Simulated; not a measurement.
# Si2P2Ag2, a composed functional: a self-consistent calculation at fixed positions

Program: an electronic-structure code (development build), plane waves with its own PAW datasets. The cell is a known structure type with other elements put in, at an estimated volume. It was generated, and needn't be a real material.

## Input

Lengths are in Å, energies in eV and positions fractional. Keys for the starting density, mixing and convergence are left out.

```yaml
crystal:
  lattice:
    - [1.996444, 3.457942, 0.0]
    - [-1.996444, 3.457942, 0.0]
    - [0.0, 0.0, 7.840127]
  atoms:
    - { symbol: Si, position: [0.0, 0.0, 0.0] }
    - { symbol: Si, position: [0.0, 0.0, 0.5] }
    - { symbol: P, position: [0.3333, 0.3334, 0.25] }
    - { symbol: P, position: [0.6666, 0.6667, 0.75] }
    - { symbol: Ag, position: [0.3333, 0.3334, 0.75] }
    - { symbol: Ag, position: [0.6666, 0.6667, 0.25] }
kpoints:
  mp_grid: { grid: [3, 3, 1], shift: [0, 0, 0] }
magnetization:
  spin_polarized: false
scf:
  occupations: { method: gaussian, width: 0.0453 }
hamiltonian:
  pseudopotentials: { kind: paw }
  xc: { preset: r2scan0, exx: 0.375 }
basis:
  ecutwfc: 500
```

## Result

The hybrid ran on the mesh above. Its free energy and density were then corrected to a 5×5×3 mesh, by adding the change that an r2SCAN run showed between the two meshes.

- Free energy: -17995.8413 eV per cell, -2999.3069 eV per atom (its zero depends on the PAW datasets)
- Valence electrons: 56
- k-points at the start of the run: 4
- Spin: not polarised

Electrons near each atom are the smooth valence density's integral over a sphere (radii in Å: Si 1.40, P 1.39, Ag 1.40). The spheres may overlap, only waves up to 11 Å⁻¹ are summed, and the values aren't ionic charges.

| Atom | Electrons |
|---|---|
| Si 1 | 2.70 |
| Si 2 | 2.70 |
| P 3 | 4.76 |
| P 4 | 4.76 |
| Ag 5 | 18.54 |
| Ag 6 | 18.54 |

Long-wave Fourier components of the smooth valence density, as its integral over the cell times exp(-iG·r), in electrons:

| h k l | d, Å | Re | Im |
|---|---|---|---|
| 0 0 2 | 3.920 | -31.4 | 0.00 |
| 0 1 0 | 3.458 | -13.5 | 0.01 |
| 1 0 0 | 3.458 | -13.5 | -0.01 |
| 1 1 0 | 3.458 | -13.4 | 0.00 |
| 0 1 1 | 3.164 | 19.3 | -0.01 |
| 0 1 -1 | 3.164 | -19.3 | 0.01 |
| 1 0 1 | 3.164 | 19.3 | 0.01 |
| 1 0 -1 | 3.164 | -19.3 | -0.01 |
| 1 1 1 | 3.164 | -19.3 | 0.00 |
| 1 1 -1 | 3.164 | 19.3 | 0.00 |
| 0 1 2 | 2.593 | 13.4 | 0.00 |
| 0 1 -2 | 2.593 | 13.4 | 0.00 |
| 1 0 2 | 2.593 | 13.4 | 0.00 |
| 1 0 -2 | 2.593 | 13.4 | 0.00 |

This state isn't known to be the ground state.
